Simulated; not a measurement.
# Pd4Sb4Te4, PBE: a self-consistent calculation at fixed positions

Program: an electronic-structure code (development build), plane waves with its own PAW datasets. The cell is a slab in vacuum. It was generated, and needn't be a real material.

## Input

Lengths are in Å, energies in eV and positions fractional. Keys for the starting density, mixing and convergence are left out.

```yaml
crystal:
  lattice:
    - [9.27947, 0.0, 0.0]
    - [0.014555, -6.61451, 0.0]
    - [0.0, 0.0, 18.13259748]
  atoms:
    - { symbol: Pd, position: [0.46472, 0.999512, 0.57740455] }
    - { symbol: Pd, position: [0.691976, 0.457123, 0.47657373] }
    - { symbol: Pd, position: [0.922052, 0.008072, 0.60478826] }
    - { symbol: Pd, position: [0.172229, 0.538944, 0.47166959] }
    - { symbol: Sb, position: [0.050647, 0.621726, 0.59392996] }
    - { symbol: Sb, position: [0.05734, 0.109224, 0.45164536] }
    - { symbol: Sb, position: [0.413118, 0.335381, 0.52895033] }
    - { symbol: Sb, position: [0.692368, 0.904584, 0.52208266] }
    - { symbol: Te, position: [0.789946, 0.385764, 0.58217685] }
    - { symbol: Te, position: [0.328212, 0.890525, 0.45051399] }
    - { symbol: Te, position: [0.954237, 0.607956, 0.39720706] }
    - { symbol: Te, position: [0.698651, 0.126269, 0.39521174] }
kpoints:
  mp_grid: { grid: [2, 3, 1], shift: [0.5, 0.5, 0.0] }
magnetization:
  spin_polarized: false
scf:
  occupations: { method: fermi_dirac }
hamiltonian:
  pseudopotentials: { kind: paw }
  xc: pbe
basis:
  ecutwfc: 420
```

## Result

- Free energy: -81745.5837 eV per cell, -6812.1320 eV per atom (its zero depends on the PAW datasets)
- Energy extrapolated to zero smearing: -81745.4512 eV per cell
- Valence electrons: 196
- k-points at the start of the run: 3
- Spin: not polarised

Electrons near each atom are the smooth valence density's integral over a sphere (radii in Å: Pd 1.40, Sb 1.40, Te 1.40). The spheres may overlap, only waves up to 11 Å⁻¹ are summed, and the values aren't ionic charges.

| Atom | Electrons |
|---|---|
| Pd 1 | 17.41 |
| Pd 2 | 17.58 |
| Pd 3 | 17.10 |
| Pd 4 | 17.38 |
| Sb 5 | 12.99 |
| Sb 6 | 12.82 |
| Sb 7 | 13.04 |
| Sb 8 | 13.12 |
| Te 9 | 14.39 |
| Te 10 | 14.03 |
| Te 11 | 14.05 |
| Te 12 | 14.07 |

Long-wave Fourier components of the smooth valence density, as the integral over the cell of the density times exp(-iG·r), in electrons:

| h k l | d, Å | Re | Im |
|---|---|---|---|
| 0 0 1 | 18.133 | -174 | 5.73 |
| 1 0 0 | 9.279 | 16.1 | 21.4 |
| 0 0 2 | 9.066 | 117 | -8.78 |
| 1 0 1 | 8.261 | -13.0 | -16.1 |
| 1 0 -1 | 8.261 | -6.99 | -15.6 |
| 0 1 0 | 6.614 | 5.01 | -5.83 |
| 1 0 2 | 6.485 | 2.22 | 5.10 |
| 1 0 -2 | 6.485 | -11.8 | -0.32 |
| 0 1 1 | 6.214 | -1.69 | 12.1 |
| 0 1 -1 | 6.214 | -2.82 | -1.08 |
| 0 0 3 | 6.044 | -50.0 | 7.29 |
| 1 1 0 | 5.392 | -3.22 | 17.6 |
| 1 -1 0 | 5.381 | -38.9 | -12.2 |
| 0 1 2 | 5.343 | -6.36 | -15.4 |

This state isn't known to be the ground state.
